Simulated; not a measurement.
# CuF3Na, PBE: a self-consistent calculation at fixed positions

Program: an electronic-structure code (development build), plane waves with its own PAW datasets. The cell is a known structure type with other elements put in, at an estimated volume. It was generated, and needn't be a real material.

## Input

Lengths are in Å, energies in eV and positions fractional. Keys for the starting density, mixing and convergence are left out.

```yaml
crystal:
  lattice:
    - [4.13077545, 0.0, 0.0]
    - [0.0, 4.13077545, 0.0]
    - [0.0, 0.0, 4.13077545]
  atoms:
    - { symbol: Cu, position: [0.0, 0.0, 0.0], spin: 1.0 }
    - { symbol: F, position: [0.5, 0.0, 0.0] }
    - { symbol: F, position: [0.0, 0.5, 0.0] }
    - { symbol: F, position: [0.0, 0.0, 0.5] }
    - { symbol: Na, position: [0.5, 0.5, 0.5] }
kpoints:
  mp_grid: { grid: [4, 4, 4], shift: [0.0, 0.0, 0.0] }
magnetization:
  spin_polarized: true
scf:
  occupations: { method: fermi_dirac }
hamiltonian:
  pseudopotentials: { kind: paw }
  xc: pbe
basis:
  ecutwfc: 420
```

## Result

- Free energy: -10538.1235 eV per cell, -2107.6247 eV per atom (its zero depends on the PAW datasets)
- Energy extrapolated to zero smearing: -10538.0905 eV per cell
- Valence electrons: 49
- k-points at the start of the run: 10
- Spin: collinear
- Total spin moment of the cell: about 0.8 μB

Electrons near each atom are the smooth valence density's integral over a sphere (radii in Å: Cu 1.40, F 0.96, Na 1.40). The spheres may overlap, only waves up to 11 Å⁻¹ are summed, and the values aren't ionic charges. The spin moments are the program's own, from other spheres that don't overlap.

| Atom | Electrons | Spin moment, μB |
|---|---|---|
| Cu 1 | 18.44 | 0.61 |
| F 2 | 6.67 | 0.07 |
| F 3 | 6.67 | 0.07 |
| F 4 | 6.67 | 0.07 |
| Na 5 | 8.08 | 0.00 |

Long-wave Fourier components of the smooth valence density, as the integral over the cell of the density times exp(-iG·r), in electrons:

| h k l | d, Å | Re | Im |
|---|---|---|---|
| 0 0 1 | 4.131 | 14.9 | 0.00 |
| 0 1 0 | 4.131 | 14.9 | 0.00 |
| 1 0 0 | 4.131 | 14.9 | 0.00 |
| 0 1 1 | 2.921 | 15.3 | 0.00 |
| 0 1 -1 | 2.921 | 15.3 | 0.00 |
| 1 0 1 | 2.921 | 15.3 | 0.00 |
| 1 0 -1 | 2.921 | 15.3 | 0.00 |
| 1 1 0 | 2.921 | 15.3 | 0.00 |
| 1 -1 0 | 2.921 | 15.3 | 0.00 |
| 1 1 1 | 2.385 | -7.25 | 0.00 |
| 1 1 -1 | 2.385 | -7.25 | 0.00 |
| 1 -1 1 | 2.385 | -7.25 | 0.00 |
| 1 -1 -1 | 2.385 | -7.25 | 0.00 |
| 0 0 2 | 2.065 | 29.5 | 0.00 |

This state isn't known to be the ground state.
